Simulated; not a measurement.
# K2CeC2O6, PBE +U: a self-consistent calculation at fixed positions

Program: an electronic-structure code (development build), plane waves with its own PAW datasets. The cell is a known structure type with other elements put in, then strained and with its atoms displaced. It was generated, and needn't be a real material.

## Input

Lengths are in Å, energies in eV and positions fractional. Keys for the starting density, mixing and convergence are left out.

```yaml
crystal:
  lattice:
    - [5.364088, -0.034717, 0.110575]
    - [-2.71211, 4.730989, 0.004043]
    - [-2.567813, 1.665549, 5.903786]
  atoms:
    - { symbol: K, position: [0.210512, 0.80233, 0.619574] }
    - { symbol: K, position: [0.791088, 0.207172, 0.375902] }
    - { symbol: Ce, position: [0.001502, 0.007109, 0.003825] }
    - { symbol: C, position: [0.587997, 0.410096, 0.767076] }
    - { symbol: C, position: [0.408746, 0.590784, 0.22788] }
    - { symbol: O, position: [0.724511, 0.269017, 0.770341] }
    - { symbol: O, position: [0.725328, 0.683061, 0.770345] }
    - { symbol: O, position: [0.305105, 0.274851, 0.763732] }
    - { symbol: O, position: [0.274579, 0.72581, 0.237033] }
    - { symbol: O, position: [0.687991, 0.725499, 0.243292] }
    - { symbol: O, position: [0.261907, 0.30475, 0.231692] }
kpoints:
  mp_grid: { grid: [4, 4, 3], shift: [0.5, 0.5, 0.0] }
magnetization:
  spin_polarized: false
scf:
  occupations: { method: gaussian, width: 0.0666 }
hamiltonian:
  pseudopotentials: { kind: paw }
  xc: pbe
  hubbard:
    projectors: all-electron-ortho-atomic
    sites: [{ species: C, l: p, u_eff: 7.06 }]
basis:
  ecutwfc: 420
```

## Result

- Free energy: -13551.7694 eV per cell, -1231.9790 eV per atom (its zero depends on the PAW datasets)
- Energy extrapolated to zero smearing: -13551.7543 eV per cell
- Valence electrons: 74
- k-points at the start of the run: 24
- Spin: not polarised

Electrons near each atom are the smooth valence density's integral over a sphere (radii in Å: K 1.40, Ce 1.40, C 1.06, O 0.95). The spheres may overlap, only waves up to 11 Å⁻¹ are summed, and the values aren't ionic charges.

| Atom | Electrons |
|---|---|
| K 1 | 7.88 |
| K 2 | 7.88 |
| Ce 3 | 9.61 |
| C 4 | 5.87 |
| C 5 | 5.83 |
| O 6 | 5.99 |
| O 7 | 5.97 |
| O 8 | 5.98 |
| O 9 | 5.98 |
| O 10 | 6.01 |
| O 11 | 5.93 |

Eigenvalues of the Hubbard occupation matrices (for one spin):

- C 4 2p: 0.40 0.41 0.50
- C 5 2p: 0.40 0.40 0.53

Long-wave Fourier components of the smooth valence density, as its integral over the cell times exp(-iG·r), in electrons:

| h k l | d, Å | Re | Im |
|---|---|---|---|
| 0 0 1 | 5.934 | 2.36 | -0.43 |
| 1 0 0 | 4.537 | -0.57 | -0.32 |
| 0 1 0 | 4.526 | -0.34 | -0.57 |
| 1 -1 -1 | 4.506 | -1.14 | 0.39 |
| 0 1 1 | 4.210 | 8.55 | -0.90 |
| 1 -1 0 | 4.188 | 8.85 | 0.42 |
| 1 0 -1 | 4.029 | 8.64 | 0.57 |
| 1 0 1 | 3.291 | -2.42 | -0.35 |
| 0 1 -1 | 3.194 | -3.25 | -0.44 |
| 1 -1 -2 | 3.190 | -2.79 | 0.00 |
| 0 0 2 | 2.967 | -25.3 | 0.58 |
| 0 1 2 | 2.877 | 24.0 | -0.47 |
| 1 -1 1 | 2.868 | 24.8 | 0.48 |
| 1 0 -2 | 2.759 | 24.7 | 0.20 |

This state isn't known to be the ground state.
